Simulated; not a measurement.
# Ba2Ti2O6, r2SCAN: a self-consistent calculation at fixed positions

Program: an electronic-structure code (development build), plane waves with its own PAW datasets. The cell matches entry 9016638 of the Crystallography Open Database, at 0.961 times its volume per atom.

## Input

Lengths are in Å, energies in eV and positions fractional. Keys for the starting density, mixing and convergence are left out.

```yaml
crystal:
  lattice:
    - [-3.93465885, -2.80001786, 2.80741866]
    - [0.0, 0.0, 5.61483731]
    - [-3.93465885, 2.80001786, 2.80741866]
  atoms:
    - { symbol: Ba, position: [0.0, 0.0, 0.0] }
    - { symbol: Ba, position: [0.5, 0.5, 0.5] }
    - { symbol: Ti, position: [0.25, 0.2669, 0.25] }
    - { symbol: Ti, position: [0.75, 0.7669, 0.75] }
    - { symbol: O, position: [0.0, 0.401, 0.0] }
    - { symbol: O, position: [0.5, 0.901, 0.5] }
    - { symbol: O, position: [0.494, 0.4986, 0.006] }
    - { symbol: O, position: [0.994, 0.9986, 0.506] }
    - { symbol: O, position: [0.006, 0.4986, 0.494] }
    - { symbol: O, position: [0.506, 0.9986, 0.994] }
kpoints:
  mp_grid: { grid: [4, 4, 4], shift: [0.5, 0.0, 0.5] }
magnetization:
  spin_polarized: false
scf:
  occupations: { method: fermi_dirac }
hamiltonian:
  pseudopotentials: { kind: paw }
  xc: r2scan
basis:
  ecutwfc: 500
```

## Result

- Free energy: -20365.3086 eV per cell, -2036.5309 eV per atom (its zero depends on the PAW datasets)
- Energy extrapolated to zero smearing: -20365.3086 eV per cell
- Valence electrons: 80
- k-points at the start of the run: 17
- Spin: not polarised

Electrons near each atom are the smooth valence density's integral over a sphere (radii in Å: Ba 1.40, Ti 1.40, O 0.95). The spheres may overlap, only waves up to 11 Å⁻¹ are summed, and the values aren't ionic charges.

| Atom | Electrons |
|---|---|
| Ba 1 | 7.56 |
| Ba 2 | 7.56 |
| Ti 3 | 11.71 |
| Ti 4 | 11.71 |
| O 5 | 5.76 |
| O 6 | 5.76 |
| O 7 | 5.77 |
| O 8 | 5.77 |
| O 9 | 5.77 |
| O 10 | 5.77 |

Long-wave Fourier components of the smooth valence density, as its integral over the cell times exp(-iG·r), in electrons:

| h k l | d, Å | Re | Im |
|---|---|---|---|
| 0 1 1 | 3.965 | -14.9 | -3.41 |
| 1 1 0 | 3.965 | -14.9 | -3.41 |
| 1 0 1 | 3.935 | -17.0 | 0.00 |
| 1 2 1 | 2.807 | 4.69 | 5.08 |
| 1 0 -1 | 2.800 | 10.9 | 0.00 |
| 0 1 -1 | 2.793 | 12.3 | -7.17 |
| 1 1 2 | 2.793 | 12.3 | -7.17 |
| 1 -1 0 | 2.793 | 12.3 | 7.17 |
| 2 1 1 | 2.793 | 12.3 | -7.17 |
| 0 2 0 | 2.285 | 9.33 | 9.61 |
| 2 2 2 | 2.285 | 9.33 | 9.61 |
| 0 0 2 | 2.281 | 13.9 | 0.00 |
| 2 0 0 | 2.281 | 13.9 | 0.00 |
| 0 2 2 | 1.982 | 24.9 | 4.06 |

This state isn't known to be the ground state.
